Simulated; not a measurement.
# F8K2Au2, r2SCAN: a self-consistent calculation at fixed positions

Program: an electronic-structure code (development build), plane waves with its own PAW datasets. The cell matches entry 1510138 of the Crystallography Open Database, at 0.974 times its volume per atom.

## Input

Lengths are in Å, energies in eV and positions fractional. Keys for the starting density, mixing and convergence are left out.

```yaml
crystal:
  lattice:
    - [0.0, 5.937623, 0.0]
    - [5.937623, 0.0, 0.0]
    - [2.968812, 2.968812, -5.640247]
  atoms:
    - { symbol: F, position: [0.785, 0.285, 0.764] }
    - { symbol: F, position: [0.285, 0.451, 0.764] }
    - { symbol: F, position: [0.451, 0.951, 0.764] }
    - { symbol: F, position: [0.951, 0.785, 0.764] }
    - { symbol: F, position: [0.715, 0.549, 0.236] }
    - { symbol: F, position: [0.215, 0.715, 0.236] }
    - { symbol: F, position: [0.049, 0.215, 0.236] }
    - { symbol: F, position: [0.549, 0.049, 0.236] }
    - { symbol: K, position: [0.25, 0.25, 0.5] }
    - { symbol: K, position: [0.75, 0.75, 0.5] }
    - { symbol: Au, position: [0.5, 0.0, 0.0] }
    - { symbol: Au, position: [0.0, 0.5, 0.0] }
kpoints:
  mp_grid: { grid: [4, 4, 3], shift: [0.0, 0.0, 0.5] }
magnetization:
  spin_polarized: false
scf:
  occupations: { method: methfessel_paxton, width: 0.052 }
  lower_state_search: "off"
hamiltonian:
  pseudopotentials: { kind: paw }
  xc: r2scan
basis:
  ecutwfc: 500
```

## Result

- Free energy: -35890.3743 eV per cell, -2990.8645 eV per atom (its zero depends on the PAW datasets)
- Energy extrapolated to zero smearing: -35890.3743 eV per cell
- Valence electrons: 112
- k-points at the start of the run: 17
- Spin: not polarised

Electrons near each atom are the smooth valence density's integral over a sphere (radii in Å: F 0.96, K 1.40, Au 1.40). The spheres may overlap, only waves up to 11 Å⁻¹ are summed, and the values aren't ionic charges.

| Atom | Electrons |
|---|---|
| F 1 | 6.72 |
| F 2 | 6.72 |
| F 3 | 6.72 |
| F 4 | 6.72 |
| F 5 | 6.72 |
| F 6 | 6.72 |
| F 7 | 6.72 |
| F 8 | 6.72 |
| K 9 | 7.86 |
| K 10 | 7.86 |
| Au 11 | 18.22 |
| Au 12 | 18.22 |

Long-wave Fourier components of the smooth valence density, as its integral over the cell times exp(-iG·r), in electrons:

| h k l | d, Å | Re | Im |
|---|---|---|---|
| 0 0 1 | 5.640 | 22.2 | 0.00 |
| 1 -1 0 | 4.199 | -28.1 | 0.00 |
| 1 1 1 | 4.199 | -28.1 | 0.00 |
| 1 1 2 | 3.368 | -37.3 | 0.00 |
| 1 -1 1 | 3.368 | -37.3 | 0.00 |
| 1 -1 -1 | 3.368 | -37.3 | 0.00 |
| 1 1 0 | 3.368 | -37.3 | 0.00 |
| 0 2 1 | 2.969 | 10.9 | 0.00 |
| 2 0 1 | 2.969 | 10.9 | 0.00 |
| 0 0 2 | 2.820 | -10.2 | 0.00 |
| 0 2 2 | 2.627 | 9.51 | 0.00 |
| 2 0 2 | 2.627 | 9.51 | 0.00 |
| 0 2 0 | 2.627 | 9.51 | 0.00 |
| 2 0 0 | 2.627 | 9.51 | 0.00 |

This state isn't known to be the ground state.
